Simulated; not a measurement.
# ReO6ZnSr2, a composed functional: a self-consistent calculation at fixed positions

Program: an electronic-structure code (development build), plane waves with its own PAW datasets. The cell is a slab in vacuum. It was generated, and needn't be a real material.

## Input

Lengths are in Å, energies in eV and positions fractional. Keys for the starting density, mixing and convergence are left out.

```yaml
crystal:
  lattice:
    - [5.677521, 0.0, 0.0]
    - [2.745045, 4.83149, 0.0]
    - [0.0, 0.0, 20.46171609]
  atoms:
    - { symbol: Re, position: [0.952151, 0.941136, 0.41540993] }
    - { symbol: O, position: [0.123945, 0.102571, 0.47536472] }
    - { symbol: O, position: [0.626052, 0.108531, 0.47774553] }
    - { symbol: O, position: [0.503405, 0.383495, 0.58251722] }
    - { symbol: O, position: [0.972255, 0.385237, 0.58459007] }
    - { symbol: Zn, position: [0.315373, 0.230313, 0.52995404] }
    - { symbol: O, position: [0.139849, 0.590426, 0.47213085] }
    - { symbol: O, position: [0.478934, 0.888202, 0.58230413] }
    - { symbol: Sr, position: [0.985213, 0.88027, 0.58413416] }
    - { symbol: Sr, position: [0.635305, 0.597258, 0.47260659] }
kpoints:
  mp_grid: { grid: [4, 4, 1], shift: [0.5, 0.5, 0.0] }
magnetization:
  spin_polarized: true
scf:
  occupations: { method: gaussian, width: 0.1311 }
hamiltonian:
  pseudopotentials: { kind: paw }
  xc: { exchange: r2scan, correlation: pbesol }
efield:
  axis: 3
  dipole_correction: true
  amplitude: -0.279
basis:
  ecutwfc: 500
```

## Result

- Free energy: -24760.8977 eV per cell, -2476.0898 eV per atom (its zero depends on the PAW datasets)
- Energy extrapolated to zero smearing: -24760.8868 eV per cell
- Valence electrons: 83
- k-points at the start of the run: 8
- Spin: collinear
- Total spin moment of the cell: about 1.0 μB

Electrons near each atom are the smooth valence density's integral over a sphere (radii in Å: Re 1.40, O 0.95, Zn 1.40, Sr 1.40). The spheres may overlap, only waves up to 11 Å⁻¹ are summed, and the values aren't ionic charges. The spin moments are the program's own, from other spheres that don't overlap.

| Atom | Electrons | Spin moment, μB |
|---|---|---|
| Re 1 | 13.38 | 1.55 |
| O 2 | 5.66 | 0.05 |
| O 3 | 5.67 | 0.02 |
| O 4 | 5.45 | -0.76 |
| O 5 | 5.43 | -0.81 |
| Zn 6 | 12.23 | -0.14 |
| O 7 | 5.62 | 0.06 |
| O 8 | 5.48 | -0.68 |
| Sr 9 | 7.94 | 0.01 |
| Sr 10 | 7.98 | 0.01 |

Long-wave Fourier components of the smooth valence density, as its integral over the cell times exp(-iG·r), in electrons:

| h k l | d, Å | Re | Im |
|---|---|---|---|
| 0 0 1 | 20.462 | -75.7 | 4.30 |
| 0 0 2 | 10.231 | 56.4 | -6.93 |
| 0 0 3 | 6.821 | -31.5 | 6.70 |
| 0 0 4 | 5.115 | 8.38 | -3.36 |
| 1 0 0 | 4.936 | 7.28 | -3.92 |
| 1 1 0 | 4.854 | 1.19 | 8.98 |
| 0 1 0 | 4.832 | 11.3 | -4.83 |
| 1 0 1 | 4.799 | -2.58 | -1.17 |
| 1 0 -1 | 4.799 | -8.44 | 9.93 |
| 1 1 1 | 4.723 | 2.88 | -13.5 |
| 1 1 -1 | 4.723 | -2.60 | -2.27 |
| 0 1 1 | 4.702 | -5.96 | 1.13 |
| 0 1 -1 | 4.702 | -13.3 | 9.60 |
| 1 0 2 | 4.446 | -4.33 | 3.96 |

This state isn't known to be the ground state.
